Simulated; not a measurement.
# Tl10, r2SCAN: a self-consistent calculation at fixed positions

Program: an electronic-structure code (development build), plane waves with its own PAW datasets. The cell is a known structure type with other elements put in, then strained and with its atoms displaced. It was generated, and needn't be a real material.

## Input

Lengths are in Å, energies in eV and positions fractional. Keys for the starting density, mixing and convergence are left out.

```yaml
crystal:
  lattice:
    - [4.230791, 0.026022, 0.014791]
    - [2.073522, -6.796148, -0.014795]
    - [-0.037918, -0.035352, -10.853007]
  atoms:
    - { symbol: Tl, position: [0.911348, 0.107713, 0.742451] }
    - { symbol: Tl, position: [0.077158, 0.843552, 0.288011] }
    - { symbol: Tl, position: [0.321858, 0.434467, 0.740471] }
    - { symbol: Tl, position: [0.681051, 0.501621, 0.214886] }
    - { symbol: Tl, position: [0.658007, 0.783812, 0.952899] }
    - { symbol: Tl, position: [0.306315, 0.289777, 0.426692] }
    - { symbol: Tl, position: [0.336718, 0.262464, 0.062211] }
    - { symbol: Tl, position: [0.603525, 0.758676, 0.548788] }
    - { symbol: Tl, position: [0.005147, 0.058158, 0.033783] }
    - { symbol: Tl, position: [0.983589, 0.057814, 0.483048] }
kpoints:
  mp_grid: { grid: [5, 3, 2], shift: [0.5, 0.0, 0.0] }
magnetization:
  spin_polarized: false
scf:
  occupations: { method: fermi_dirac }
  lower_state_search: "off"
hamiltonian:
  pseudopotentials: { kind: paw }
  xc: r2scan
basis:
  ecutwfc: 500
```

## Result

- Free energy: -114580.4278 eV per cell, -11458.0428 eV per atom (its zero depends on the PAW datasets)
- Energy extrapolated to zero smearing: -114580.3578 eV per cell
- Valence electrons: 130
- k-points at the start of the run: 16
- Spin: not polarised

Electrons near each atom are the smooth valence density's integral over a sphere (radii in Å: Tl 1.40). The spheres may overlap, only waves up to 11 Å⁻¹ are summed, and the values aren't ionic charges.

| Atom | Electrons |
|---|---|
| Tl 1 | 11.31 |
| Tl 2 | 11.36 |
| Tl 3 | 11.22 |
| Tl 4 | 11.26 |
| Tl 5 | 11.26 |
| Tl 6 | 11.40 |
| Tl 7 | 11.60 |
| Tl 8 | 11.25 |
| Tl 9 | 11.68 |
| Tl 10 | 11.65 |

Long-wave Fourier components of the smooth valence density, as its integral over the cell times exp(-iG·r), in electrons:

| h k l | d, Å | Re | Im |
|---|---|---|---|
| 0 0 1 | 10.853 | -1.34 | -6.14 |
| 0 1 0 | 6.809 | 13.8 | -10.0 |
| 0 1 1 | 5.784 | 3.01 | 0.20 |
| 0 1 -1 | 5.751 | -4.07 | -4.61 |
| 0 0 2 | 5.426 | 11.3 | -3.22 |
| 0 1 2 | 4.257 | 17.3 | 3.71 |
| 0 1 -2 | 4.230 | 25.6 | -5.01 |
| 1 0 0 | 4.054 | 6.00 | -1.83 |
| 1 1 0 | 4.026 | 8.92 | -1.50 |
| 1 0 -1 | 3.808 | 0.89 | 7.52 |
| 1 0 1 | 3.787 | -5.32 | 0.62 |
| 1 1 -1 | 3.780 | 0.71 | 2.03 |
| 1 1 1 | 3.769 | -9.45 | -3.31 |
| 0 0 3 | 3.618 | 3.61 | -13.8 |

This state isn't known to be the ground state.
